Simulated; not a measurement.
# Pt4Zr4B4, a composed functional: a self-consistent calculation at fixed positions

Program: an electronic-structure code (development build), plane waves with its own PAW datasets. The cell is a known structure type with other elements put in, at an estimated volume, with no exact symmetry. It was generated, and needn't be a real material.

## Input

Lengths are in Å, energies in eV and positions fractional. Keys for the starting density, mixing and convergence are left out.

```yaml
crystal:
  lattice:
    - [6.15070175, 0.03943239, 0.00916746]
    - [0.02332237, 3.63064249, 0.05984046]
    - [0.01047682, 0.11563283, 7.06471125]
  atoms:
    - { symbol: Pt, position: [0.150822, 0.250037, 0.056626] }
    - { symbol: Pt, position: [0.373081, 0.781316, 0.549806] }
    - { symbol: Pt, position: [0.665386, 0.263698, 0.424378] }
    - { symbol: Pt, position: [0.86783, 0.758954, 0.94406] }
    - { symbol: Zr, position: [0.031303, 0.225114, 0.682943] }
    - { symbol: Zr, position: [0.466554, 0.722285, 0.166273] }
    - { symbol: Zr, position: [0.54124, 0.28963, 0.824761] }
    - { symbol: Zr, position: [0.981038, 0.702273, 0.338598] }
    - { symbol: B, position: [0.277735, 0.248297, 0.365742] }
    - { symbol: B, position: [0.236188, 0.737235, 0.867184] }
    - { symbol: B, position: [0.783096, 0.266269, 0.13669] }
    - { symbol: B, position: [0.761957, 0.696458, 0.626276] }
kpoints:
  mp_grid: { grid: [3, 5, 3], shift: [0.5, 0.0, 0.0] }
magnetization:
  spin_polarized: false
scf:
  occupations: { method: fermi_dirac }
  lower_state_search: "off"
hamiltonian:
  pseudopotentials: { kind: paw }
  xc: { exchange: pbe, correlation: lda }
basis:
  ecutwfc: 420
```

## Result

- Free energy: -68014.6834 eV per cell, -5667.8903 eV per atom (its zero depends on the PAW datasets)
- Energy extrapolated to zero smearing: -68014.5612 eV per cell
- Valence electrons: 132
- k-points at the start of the run: 23
- Spin: not polarised

Electrons near each atom are the smooth valence density's integral over a sphere (radii in Å: Pt 1.40, Zr 1.40, B 1.15). The spheres may overlap, only waves up to 11 Å⁻¹ are summed, and the values aren't ionic charges.

| Atom | Electrons |
|---|---|
| Pt 1 | 17.51 |
| Pt 2 | 17.40 |
| Pt 3 | 17.51 |
| Pt 4 | 17.49 |
| Zr 5 | 10.38 |
| Zr 6 | 10.35 |
| Zr 7 | 10.29 |
| Zr 8 | 10.39 |
| B 9 | 2.96 |
| B 10 | 2.96 |
| B 11 | 3.00 |
| B 12 | 2.98 |

Long-wave Fourier components of the smooth valence density, as its integral over the cell times exp(-iG·r), in electrons:

| h k l | d, Å | Re | Im |
|---|---|---|---|
| 0 0 1 | 7.062 | 0.64 | -1.69 |
| 1 0 0 | 6.150 | 1.62 | 0.85 |
| 1 0 1 | 4.644 | 17.5 | -0.95 |
| 1 0 -1 | 4.632 | 17.4 | -3.32 |
| 0 1 0 | 3.629 | -2.96 | -0.37 |
| 0 0 2 | 3.531 | 19.9 | 3.40 |
| 0 1 1 | 3.272 | -0.42 | 2.36 |
| 0 1 -1 | 3.186 | -1.81 | -3.94 |
| 1 1 0 | 3.143 | 2.11 | -4.28 |
| 1 -1 0 | 3.108 | -0.12 | -1.97 |
| 2 0 0 | 3.075 | 6.61 | 1.65 |
| 1 0 2 | 3.066 | -20.9 | 0.20 |
| 1 0 -2 | 3.059 | 22.5 | -2.61 |
| 1 1 1 | 2.904 | -21.2 | 5.14 |

This state isn't known to be the ground state.
